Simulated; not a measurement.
# Tb2H2O8, PBE: a self-consistent calculation at fixed positions

Program: an electronic-structure code (development build), plane waves with its own PAW datasets. The cell is a crystal's, with a point defect. It was generated, and needn't be a real material.

## Input

Lengths are in Å, energies in eV and positions fractional. Keys for the starting density, mixing and convergence are left out.

```yaml
crystal:
  lattice:
    - [-3.463587, 3.555199, 3.07228]
    - [3.538257, -3.524033, 3.121582]
    - [3.424045, 3.484492, -3.036961]
  atoms:
    - { symbol: Tb, position: [0.00369, 0.008398, 0.00581] }
    - { symbol: Tb, position: [0.742564, 0.255836, 0.494426] }
    - { symbol: H, position: [0.507874, 0.485013, 0.992333] }
    - { symbol: O, position: [0.25184, 0.750616, 0.502312] }
    - { symbol: O, position: [0.504419, 0.345193, 0.153569] }
    - { symbol: O, position: [0.093724, 0.451273, 0.337433] }
    - { symbol: O, position: [0.202611, 0.348961, 0.861382] }
    - { symbol: O, position: [0.094293, 0.761623, 0.664101] }
    - { symbol: O, position: [0.234136, 0.891178, 0.326588] }
    - { symbol: O, position: [0.633852, 0.496834, 0.833503] }
    - { symbol: H, position: [0.559572, 0.915122, 0.659646] }
    - { symbol: O, position: [0.676422, 0.842223, 0.168517] }
kpoints:
  mp_grid: { grid: [4, 4, 4], shift: [0.5, 0.5, 0.5] }
magnetization:
  spin_polarized: false
scf:
  occupations: { method: fermi_dirac }
  lower_state_search: "off"
hamiltonian:
  pseudopotentials: { kind: paw }
  xc: pbe
basis:
  ecutwfc: 420
```

## Result

- Free energy: -24434.2306 eV per cell, -2036.1859 eV per atom (its zero depends on the PAW datasets)
- Energy extrapolated to zero smearing: -24433.5095 eV per cell
- Valence electrons: 88
- k-points at the start of the run: 32
- Spin: not polarised

Electrons near each atom are the smooth valence density's integral over a sphere (radii in Å: Tb 1.40, H 0.66, O 0.95). The spheres may overlap, only waves up to 11 Å⁻¹ are summed, and the values aren't ionic charges.

| Atom | Electrons |
|---|---|
| Tb 1 | 16.78 |
| Tb 2 | 16.73 |
| H 3 | 0.63 |
| O 4 | 5.77 |
| O 5 | 5.44 |
| O 6 | 5.68 |
| O 7 | 5.40 |
| O 8 | 5.61 |
| O 9 | 5.59 |
| O 10 | 5.46 |
| H 11 | 0.55 |
| O 12 | 5.42 |

Long-wave Fourier components of the smooth valence density, as its integral over the cell times exp(-iG·r), in electrons:

| h k l | d, Å | Re | Im |
|---|---|---|---|
| 1 -1 0 | 4.978 | -1.23 | -4.88 |
| 0 0 1 | 4.921 | -0.79 | -5.38 |
| 0 1 0 | 4.683 | 5.18 | -7.71 |
| 1 0 0 | 4.673 | 12.2 | 2.55 |
| 0 1 -1 | 4.626 | 9.90 | 8.29 |
| 1 0 -1 | 4.572 | 4.90 | -6.65 |
| 1 -1 1 | 3.519 | 44.1 | 6.57 |
| 1 -1 -1 | 3.480 | 37.3 | 0.33 |
| 1 1 -1 | 3.096 | -6.39 | -3.38 |
| 1 -2 0 | 2.816 | 4.63 | -1.46 |
| 1 0 1 | 2.814 | 4.20 | 0.04 |
| 1 -2 1 | 2.813 | 4.83 | 1.60 |
| 2 -1 0 | 2.809 | 2.74 | 3.33 |
| 0 1 1 | 2.806 | 7.09 | -3.40 |

This state isn't known to be the ground state.
